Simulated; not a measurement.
# Li4O8W2, r2SCAN: a self-consistent calculation at fixed positions

Program: an electronic-structure code (development build), plane waves with its own PAW datasets. The cell matches entry 1527546 of the Crystallography Open Database, at 1.038 times its volume per atom.

## Input

Lengths are in Å, energies in eV and positions fractional. Keys for the starting density, mixing and convergence are left out.

```yaml
crystal:
  lattice:
    - [4.936847, 3.013841, 0.0]
    - [4.936847, -3.013841, 0.0]
    - [0.051176, 0.0, -5.055538]
  atoms:
    - { symbol: Li, position: [0.652, 0.946, 0.754] }
    - { symbol: Li, position: [0.054, 0.348, 0.746] }
    - { symbol: Li, position: [0.348, 0.054, 0.246] }
    - { symbol: Li, position: [0.946, 0.652, 0.254] }
    - { symbol: O, position: [0.2683, 0.9843, 0.8779] }
    - { symbol: O, position: [0.0157, 0.7317, 0.6221] }
    - { symbol: O, position: [0.7317, 0.0157, 0.1221] }
    - { symbol: O, position: [0.9843, 0.2683, 0.3779] }
    - { symbol: W, position: [0.32837, 0.67163, 0.75] }
    - { symbol: W, position: [0.67163, 0.32837, 0.25] }
    - { symbol: O, position: [0.4929, 0.2925, 0.5585] }
    - { symbol: O, position: [0.7075, 0.5071, 0.9415] }
    - { symbol: O, position: [0.5071, 0.7075, 0.4415] }
    - { symbol: O, position: [0.2925, 0.4929, 0.0585] }
kpoints:
  mp_grid: { grid: [4, 4, 4], shift: [0.0, 0.0, 0.0] }
magnetization:
  spin_polarized: false
scf:
  occupations: { method: fermi_dirac }
  lower_state_search: "off"
hamiltonian:
  pseudopotentials: { kind: paw }
  xc: r2scan
basis:
  ecutwfc: 500
```

## Result

- Free energy: -26176.6693 eV per cell, -1869.7621 eV per atom (its zero depends on the PAW datasets)
- Energy extrapolated to zero smearing: -26176.6693 eV per cell
- Valence electrons: 88
- k-points at the start of the run: 24
- Spin: not polarised

Electrons near each atom are the smooth valence density's integral over a sphere (radii in Å: Li 1.40, O 0.95, W 1.40). The spheres may overlap, only waves up to 11 Å⁻¹ are summed, and the values aren't ionic charges.

| Atom | Electrons |
|---|---|
| Li 1 | 3.19 |
| Li 2 | 3.19 |
| Li 3 | 3.19 |
| Li 4 | 3.19 |
| O 5 | 5.80 |
| O 6 | 5.80 |
| O 7 | 5.80 |
| O 8 | 5.80 |
| W 9 | 13.45 |
| W 10 | 13.45 |
| O 11 | 5.78 |
| O 12 | 5.78 |
| O 13 | 5.78 |
| O 14 | 5.78 |

Long-wave Fourier components of the smooth valence density, as the integral over the cell of the density times exp(-iG·r), in electrons:

| h k l | d, Å | Re | Im |
|---|---|---|---|
| 0 1 0 | 5.145 | -12.5 | 0.00 |
| 1 0 0 | 5.145 | -12.5 | 0.00 |
| 1 1 0 | 4.937 | 17.7 | 0.00 |
| 0 1 1 | 3.615 | -15.9 | 0.00 |
| 1 0 1 | 3.615 | 15.9 | 0.00 |
| 0 1 -1 | 3.596 | 18.4 | 0.00 |
| 1 0 -1 | 3.596 | -18.4 | 0.00 |
| 1 -1 0 | 3.014 | -8.31 | 0.00 |
| 1 2 0 | 2.889 | -11.7 | 0.00 |
| 2 1 0 | 2.889 | -11.7 | 0.00 |
| 1 -1 1 | 2.589 | 0.03 | 0.00 |
| 1 -1 -1 | 2.589 | -0.03 | 0.00 |
| 0 2 0 | 2.572 | -3.89 | 0.00 |
| 2 0 0 | 2.572 | -3.89 | 0.00 |

This state isn't known to be the ground state.
